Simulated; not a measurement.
# KMn4As3, r2SCAN: a self-consistent calculation at fixed positions

Program: an electronic-structure code (development build), plane waves with its own PAW datasets. The cell is a known structure type with other elements put in, at an estimated volume. It was generated, and needn't be a real material.

## Input

Lengths are in Å, energies in eV and positions fractional. Keys for the starting density, mixing and convergence are left out.

```yaml
crystal:
  lattice:
    - [4.031395, 0.0, 0.0]
    - [-2.015698, 3.491295, 0.0]
    - [-2.015698, 1.163765, 10.921337]
  atoms:
    - { symbol: K, position: [0.5, 0.5, 0.5] }
    - { symbol: Mn, position: [0.09027, 0.90973, 0.27081] }
    - { symbol: Mn, position: [0.90973, 0.09027, 0.72919] }
    - { symbol: Mn, position: [0.30177, 0.69823, 0.90531] }
    - { symbol: Mn, position: [0.69823, 0.30177, 0.09469] }
    - { symbol: As, position: [0.22904, 0.77096, 0.68712] }
    - { symbol: As, position: [0.77096, 0.22904, 0.31288] }
    - { symbol: As, position: [0.0, 0.0, 0.0] }
kpoints:
  mp_grid: { grid: [5, 5, 2], shift: [0.0, 0.0, 0.0] }
magnetization:
  spin_polarized: false
scf:
  occupations: { method: fermi_dirac }
  lower_state_search: "off"
hamiltonian:
  pseudopotentials: { kind: paw }
  xc: r2scan
basis:
  ecutwfc: 500
```

## Result

- Free energy: -31746.8500 eV per cell, -3968.3562 eV per atom (its zero depends on the PAW datasets)
- Energy extrapolated to zero smearing: -31746.5261 eV per cell
- Valence electrons: 114
- k-points at the start of the run: 18
- Spin: not polarised

Electrons near each atom are the smooth valence density's integral over a sphere (radii in Å: K 1.40, Mn 1.40, As 1.40). The spheres may overlap, only waves up to 11 Å⁻¹ are summed, and the values aren't ionic charges.

| Atom | Electrons |
|---|---|
| K 1 | 7.97 |
| Mn 2 | 14.49 |
| Mn 3 | 14.49 |
| Mn 4 | 14.38 |
| Mn 5 | 14.38 |
| As 6 | 14.45 |
| As 7 | 14.45 |
| As 8 | 14.24 |

Long-wave Fourier components of the smooth valence density, as its integral over the cell times exp(-iG·r), in electrons:

| h k l | d, Å | Re | Im |
|---|---|---|---|
| 0 0 1 | 10.921 | 15.1 | 0.00 |
| 0 0 2 | 5.461 | -13.9 | 0.00 |
| 0 0 3 | 3.640 | 30.3 | 0.00 |
| 1 0 0 | 3.472 | 20.0 | 0.00 |
| 1 -1 -1 | 3.472 | 20.0 | 0.00 |
| 0 1 0 | 3.472 | 20.0 | 0.00 |
| 1 0 -1 | 3.415 | -12.9 | 0.00 |
| 1 -1 0 | 3.415 | -12.9 | 0.00 |
| 0 1 1 | 3.415 | -12.9 | 0.00 |
| 0 1 -1 | 3.212 | 25.9 | 0.00 |
| 1 0 1 | 3.212 | 25.9 | 0.00 |
| 1 -1 -2 | 3.212 | 25.9 | 0.00 |
| 0 1 2 | 3.081 | -23.6 | 0.00 |
| 1 0 -2 | 3.081 | -23.6 | 0.00 |

This state isn't known to be the ground state.
